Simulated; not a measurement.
# Ca2Pt2O6, PBE: a self-consistent calculation at fixed positions

Program: an electronic-structure code (development build), plane waves with its own PAW datasets. The cell is strained, with displaced atoms. It was generated, and needn't be a real material.

## Input

Lengths are in Å, energies in eV and positions fractional. Keys for the starting density, mixing and convergence are left out.

```yaml
crystal:
  lattice:
    - [3.088355, -0.007765, -0.01316]
    - [1.556498, -4.930389, 0.021188]
    - [0.030944, 0.041152, -7.223964]
  atoms:
    - { symbol: Ca, position: [0.253684, 0.478921, 0.722628] }
    - { symbol: Ca, position: [0.709275, 0.506029, 0.246216] }
    - { symbol: Pt, position: [0.025686, 0.978955, 0.013232] }
    - { symbol: Pt, position: [0.969096, 0.023172, 0.493369] }
    - { symbol: O, position: [0.917627, 0.157411, 0.741483] }
    - { symbol: O, position: [0.058014, 0.852995, 0.239226] }
    - { symbol: O, position: [0.629306, 0.733459, 0.963615] }
    - { symbol: O, position: [0.381612, 0.247355, 0.459319] }
    - { symbol: O, position: [0.410243, 0.234369, 0.043968] }
    - { symbol: O, position: [0.621197, 0.730971, 0.531804] }
kpoints:
  mp_grid: { grid: [6, 4, 3], shift: [0.5, 0.5, 0.0] }
magnetization:
  spin_polarized: false
scf:
  occupations: { method: fermi_dirac }
  lower_state_search: "off"
hamiltonian:
  pseudopotentials: { kind: paw }
  xc: pbe
basis:
  ecutwfc: 420
```

## Result

- Free energy: -32082.9768 eV per cell, -3208.2977 eV per atom (its zero depends on the PAW datasets)
- Energy extrapolated to zero smearing: -32082.9723 eV per cell
- Valence electrons: 92
- k-points at the start of the run: 36
- Spin: not polarised

Electrons near each atom are the smooth valence density's integral over a sphere (radii in Å: Ca 1.40, Pt 1.40, O 0.95). The spheres may overlap, only waves up to 11 Å⁻¹ are summed, and the values aren't ionic charges.

| Atom | Electrons |
|---|---|
| Ca 1 | 8.80 |
| Ca 2 | 8.74 |
| Pt 3 | 17.99 |
| Pt 4 | 17.79 |
| O 5 | 5.79 |
| O 6 | 5.94 |
| O 7 | 5.74 |
| O 8 | 5.85 |
| O 9 | 5.72 |
| O 10 | 5.66 |

Long-wave Fourier components of the smooth valence density, as the integral over the cell of the density times exp(-iG·r), in electrons:

| h k l | d, Å | Re | Im |
|---|---|---|---|
| 0 0 1 | 7.223 | -1.29 | -2.67 |
| 0 1 0 | 4.926 | 19.0 | -1.16 |
| 0 1 -1 | 4.092 | -3.28 | 6.47 |
| 0 1 1 | 4.048 | 6.38 | 2.17 |
| 0 0 2 | 3.612 | 19.3 | -4.62 |
| 1 1 0 | 2.951 | 18.0 | 0.40 |
| 1 0 0 | 2.943 | 13.8 | 1.70 |
| 0 1 -2 | 2.929 | 25.8 | 0.42 |
| 0 1 2 | 2.897 | 25.1 | 1.41 |
| 1 1 1 | 2.737 | -2.79 | -3.51 |
| 1 0 1 | 2.736 | 3.78 | -1.69 |
| 1 1 -1 | 2.727 | 3.26 | 1.35 |
| 1 0 -1 | 2.714 | -4.12 | -2.12 |
| 0 2 0 | 2.463 | 8.05 | -1.76 |

This state isn't known to be the ground state.
